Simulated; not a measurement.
# Pr2S6Yb2, a composed functional: a self-consistent calculation at fixed positions

Program: an electronic-structure code (development build), plane waves with its own PAW datasets. The cell is a known structure type with other elements put in, then strained and with its atoms displaced. It was generated, and needn't be a real material.

## Input

Lengths are in Å, energies in eV and positions fractional. Keys for the starting density, mixing and convergence are left out.

```yaml
crystal:
  lattice:
    - [3.775883, 0.02306, 0.011229]
    - [1.850458, -6.419373, -0.035181]
    - [-0.027596, -0.061683, -9.861774]
  atoms:
    - { symbol: Pr, position: [0.741202, 0.510749, 0.756516] }
    - { symbol: Pr, position: [0.269435, 0.503716, 0.258207] }
    - { symbol: S, position: [0.371457, 0.286793, 0.92853] }
    - { symbol: S, position: [0.633567, 0.720757, 0.432898] }
    - { symbol: S, position: [0.649816, 0.710856, 0.068977] }
    - { symbol: S, position: [0.355047, 0.294858, 0.557629] }
    - { symbol: Yb, position: [0.968344, 0.02032, 0.998211] }
    - { symbol: Yb, position: [0.998052, 0.010756, 0.50099] }
    - { symbol: S, position: [0.080305, 0.826036, 0.748653] }
    - { symbol: S, position: [0.91654, 0.175761, 0.240666] }
kpoints:
  mp_grid: { grid: [5, 3, 2], shift: [0.0, 0.0, 0.5] }
magnetization:
  spin_polarized: false
scf:
  occupations: { method: fermi_dirac, width: 0.0521 }
  lower_state_search: "off"
hamiltonian:
  pseudopotentials: { kind: paw }
  xc:
    exchange: { pbe: { weight: 1.0, kappa: 0.875, mu: 0.1092 } }
    correlation: lda
basis:
  ecutwfc: 420
```

## Result

- Free energy: -46606.7707 eV per cell, -4660.6771 eV per atom (its zero depends on the PAW datasets)
- Energy extrapolated to zero smearing: -46606.5824 eV per cell
- Valence electrons: 110
- k-points at the start of the run: 15
- Spin: not polarised

Electrons near each atom are the smooth valence density's integral over a sphere (radii in Å: Pr 1.40, S 1.32, Yb 1.40). The spheres may overlap, only waves up to 11 Å⁻¹ are summed, and the values aren't ionic charges.

| Atom | Electrons |
|---|---|
| Pr 1 | 10.33 |
| Pr 2 | 10.32 |
| S 3 | 5.42 |
| S 4 | 5.36 |
| S 5 | 5.32 |
| S 6 | 5.36 |
| Yb 7 | 22.11 |
| Yb 8 | 22.07 |
| S 9 | 5.41 |
| S 10 | 5.41 |

Long-wave Fourier components of the smooth valence density, as its integral over the cell times exp(-iG·r), in electrons:

| h k l | d, Å | Re | Im |
|---|---|---|---|
| 0 0 1 | 9.861 | -0.07 | 0.17 |
| 0 1 0 | 6.430 | 22.1 | -3.19 |
| 0 1 1 | 5.417 | -1.31 | -1.16 |
| 0 1 -1 | 5.356 | 1.47 | -1.80 |
| 0 0 2 | 4.931 | 25.6 | 1.73 |
| 0 1 2 | 3.937 | 46.6 | -5.79 |
| 0 1 -2 | 3.889 | 46.1 | -3.27 |
| 1 0 0 | 3.634 | 31.7 | 4.06 |
| 1 1 0 | 3.611 | 34.4 | 0.56 |
| 1 0 -1 | 3.420 | 5.66 | 3.69 |
| 1 0 1 | 3.400 | -5.79 | 5.25 |
| 1 1 -1 | 3.393 | -4.85 | 2.10 |
| 1 1 1 | 3.389 | 5.22 | 1.09 |
| 0 0 3 | 3.287 | -1.17 | 0.67 |

This state isn't known to be the ground state.
